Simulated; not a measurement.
# H, a composed functional: a self-consistent calculation at fixed positions

Program: an electronic-structure code (development build), plane waves with its own PAW datasets. The system is an isolated atom, molecule or cluster in a periodic box.

## Input

Lengths are in Å, energies in eV and positions fractional. Keys for the starting density, mixing and convergence are left out.

```yaml
crystal:
  lattice:
    - [9.941407, 0.0, 0.0]
    - [0.0, 9.941407, 0.0]
    - [0.0, 0.0, 9.941407]
  atoms:
    - { symbol: H, position: [0.5, 0.5, 0.5], spin: 1.0 }
kpoints:
  mp_grid: { grid: [1, 1, 1], shift: [0, 0, 0] }
magnetization:
  spin_polarized: true
scf:
  occupations: { method: gaussian, width: 0.1719 }
hamiltonian:
  pseudopotentials: { kind: paw }
  xc:
    exchange: pbe
    correlation: pbe
    exx: { coeff: 0.489, omega: 0.257 }
basis:
  ecutwfc: 420
```

## Result

- Free energy: -13.6571 eV per cell, -13.6571 eV per atom (its zero depends on the PAW datasets)
- Valence electrons: 1
- k-points at the start of the run: 1
- Spin: collinear
- Total spin moment of the cell: about 1.0 μB

Electrons near each atom are the smooth valence density's integral over a sphere (radii in Å: H 0.66). The spheres may overlap, only waves up to 11 Å⁻¹ are summed, and the values aren't ionic charges. The spin moments are the program's own, from other spheres that don't overlap.

| Atom | Electrons | Spin moment, μB |
|---|---|---|
| H 1 | 0.45 | 1.00 |

Long-wave Fourier components of the smooth valence density, as its integral over the cell times exp(-iG·r), in electrons:

| h k l | d, Å | Re | Im |
|---|---|---|---|
| 0 0 1 | 9.941 | -0.94 | 0.00 |
| 0 1 0 | 9.941 | -0.94 | 0.00 |
| 1 0 0 | 9.941 | -0.94 | 0.00 |
| 0 1 1 | 7.030 | 0.90 | 0.00 |
| 0 1 -1 | 7.030 | 0.90 | 0.00 |
| 1 0 1 | 7.030 | 0.90 | 0.00 |
| 1 0 -1 | 7.030 | 0.90 | 0.00 |
| 1 1 0 | 7.030 | 0.90 | 0.00 |
| 1 -1 0 | 7.030 | 0.90 | 0.00 |
| 1 1 1 | 5.740 | -0.85 | 0.00 |
| 1 1 -1 | 5.740 | -0.85 | 0.00 |
| 1 -1 1 | 5.740 | -0.85 | 0.00 |
| 1 -1 -1 | 5.740 | -0.85 | 0.00 |
| 0 0 2 | 4.971 | 0.81 | 0.00 |

This state isn't known to be the ground state.
